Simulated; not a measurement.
# O4Na4Cu4, PBE +U: a self-consistent calculation at fixed positions

Program: an electronic-structure code (development build), plane waves with its own PAW datasets. The cell matches entry 1536949 of the Crystallography Open Database, at 1.015 times its volume per atom.

## Input

Lengths are in Å, energies in eV and positions fractional. Keys for the starting density, mixing and convergence are left out.

```yaml
crystal:
  lattice:
    - [-4.45272646, 4.45272646, 2.34470395]
    - [4.45272646, -4.45272646, 2.34470395]
    - [4.45272646, 4.45272646, -2.34470395]
  atoms:
    - { symbol: O, position: [0.0, 0.2917, 0.2917] }
    - { symbol: O, position: [0.2917, 0.0, 0.2917] }
    - { symbol: O, position: [0.0, 0.7083, 0.7083] }
    - { symbol: O, position: [0.7083, 0.0, 0.7083] }
    - { symbol: Na, position: [0.1736, 0.5, 0.6736] }
    - { symbol: Na, position: [0.5, 0.8264, 0.3264] }
    - { symbol: Na, position: [0.8264, 0.5, 0.3264] }
    - { symbol: Na, position: [0.5, 0.1736, 0.6736] }
    - { symbol: Cu, position: [0.1483, 0.1483, 0.2966] }
    - { symbol: Cu, position: [0.1483, 0.8517, 0.0] }
    - { symbol: Cu, position: [0.8517, 0.8517, 0.7034] }
    - { symbol: Cu, position: [0.8517, 0.1483, 0.0] }
kpoints:
  mp_grid: { grid: [4, 4, 3], shift: [0.0, 0.0, 0.0] }
magnetization:
  spin_polarized: true
scf:
  occupations: { method: tetrahedron }
hamiltonian:
  pseudopotentials: { kind: paw }
  xc: pbe
  hubbard:
    projectors: all-electron-ortho-atomic
    sites: [{ species: Cu, l: d, u_eff: 4.95 }]
basis:
  ecutwfc: 420
```

## Result

- Free energy: -34715.4038 eV per cell, -2892.9503 eV per atom (its zero depends on the PAW datasets)
- Valence electrons: 136
- k-points at the start of the run: 17
- Spin: collinear, with every site's spin moment under 0.01 μB

Electrons near each atom are the smooth valence density's integral over a sphere (radii in Å: O 0.95, Na 1.40, Cu 1.40). The spheres may overlap, only waves up to 11 Å⁻¹ are summed, and the values aren't ionic charges.

| Atom | Electrons |
|---|---|
| O 1 | 5.66 |
| O 2 | 5.66 |
| O 3 | 5.66 |
| O 4 | 5.66 |
| Na 5 | 8.40 |
| Na 6 | 8.40 |
| Na 7 | 8.40 |
| Na 8 | 8.40 |
| Cu 9 | 19.14 |
| Cu 10 | 19.14 |
| Cu 11 | 19.14 |
| Cu 12 | 19.14 |

Long-wave Fourier components of the smooth valence density, as the integral over the cell of the density times exp(-iG·r), in electrons:

| h k l | d, Å | Re | Im |
|---|---|---|---|
| 0 0 1 | 6.297 | 4.11 | 0.00 |
| 1 -1 0 | 6.297 | 4.11 | 0.00 |
| 1 -1 1 | 4.453 | -11.3 | 0.00 |
| 1 -1 -1 | 4.453 | -11.3 | 0.00 |
| 0 1 0 | 4.149 | 38.8 | 0.00 |
| 0 1 -1 | 4.149 | 38.8 | 0.00 |
| 1 0 0 | 4.149 | 38.8 | 0.00 |
| 1 0 -1 | 4.149 | 38.8 | 0.00 |
| 0 0 2 | 3.149 | -26.6 | 0.00 |
| 2 -2 0 | 3.149 | -26.6 | 0.00 |
| 0 1 1 | 3.036 | -6.40 | 0.00 |
| 0 1 -2 | 3.036 | -6.40 | 0.00 |
| 1 0 1 | 3.036 | -6.40 | 0.00 |
| 1 0 -2 | 3.036 | -6.40 | 0.00 |

This state isn't known to be the ground state.
